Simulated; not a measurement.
# Rh2F6, PBE +U: a self-consistent calculation at fixed positions

Program: an electronic-structure code (development build), plane waves with its own PAW datasets. The cell is a known structure type with other elements put in, at an estimated volume. It was generated, and needn't be a real material.

## Input

Lengths are in Å, energies in eV and positions fractional. Keys for the starting density, mixing and convergence are left out.

```yaml
crystal:
  lattice:
    - [0.0, 3.91134894, 3.91134894]
    - [3.91134894, 0.0, 3.91134894]
    - [3.91134894, 3.91134894, 0.0]
  atoms:
    - { symbol: Rh, position: [0.0, 0.0, 0.0], spin: 4.0 }
    - { symbol: Rh, position: [0.5, 0.5, 0.5], spin: 4.0 }
    - { symbol: F, position: [0.75, 0.25, 0.25] }
    - { symbol: F, position: [0.25, 0.75, 0.75] }
    - { symbol: F, position: [0.25, 0.75, 0.25] }
    - { symbol: F, position: [0.75, 0.25, 0.75] }
    - { symbol: F, position: [0.25, 0.25, 0.75] }
    - { symbol: F, position: [0.75, 0.75, 0.25] }
kpoints:
  mp_grid: { grid: [4, 4, 4], shift: [0.0, 0.0, 0.0] }
magnetization:
  spin_polarized: true
scf:
  occupations: { method: fermi_dirac }
hamiltonian:
  pseudopotentials: { kind: paw }
  xc: pbe
  hubbard:
    projectors: all-electron-ortho-atomic
    sites: [{ species: Rh, l: d, u_eff: 3.42 }]
basis:
  ecutwfc: 420
```

## Result

- Free energy: -17646.5375 eV per cell, -2205.8172 eV per atom (its zero depends on the PAW datasets)
- Energy extrapolated to zero smearing: -17646.5298 eV per cell
- Valence electrons: 76
- k-points at the start of the run: 8
- Spin: collinear, with every site's spin moment under 0.01 μB

Electrons near each atom are the smooth valence density's integral over a sphere (radii in Å: Rh 1.40, F 0.96). The spheres may overlap, only waves up to 11 Å⁻¹ are summed, and the values aren't ionic charges.

| Atom | Electrons |
|---|---|
| Rh 1 | 16.62 |
| Rh 2 | 16.62 |
| F 3 | 6.76 |
| F 4 | 6.76 |
| F 5 | 6.76 |
| F 6 | 6.76 |
| F 7 | 6.76 |
| F 8 | 6.76 |

Long-wave Fourier components of the smooth valence density, as the integral over the cell of the density times exp(-iG·r), in electrons:

| h k l | d, Å | Re | Im |
|---|---|---|---|
| 0 1 1 | 3.911 | 36.8 | 0.00 |
| 1 0 1 | 3.911 | 36.8 | 0.00 |
| 1 1 0 | 3.911 | 36.8 | 0.00 |
| 0 1 -1 | 2.766 | 9.06 | 0.00 |
| 1 0 -1 | 2.766 | 9.06 | 0.00 |
| 1 1 2 | 2.766 | 9.06 | 0.00 |
| 1 2 1 | 2.766 | 9.06 | 0.00 |
| 1 -1 0 | 2.766 | 9.06 | 0.00 |
| 2 1 1 | 2.766 | 9.06 | 0.00 |
| 0 0 2 | 2.258 | -10.9 | 0.00 |
| 0 2 0 | 2.258 | -10.9 | 0.00 |
| 2 0 0 | 2.258 | -10.9 | 0.00 |
| 2 2 2 | 2.258 | -10.9 | 0.00 |
| 0 2 2 | 1.956 | 36.1 | 0.00 |

This state isn't known to be the ground state.
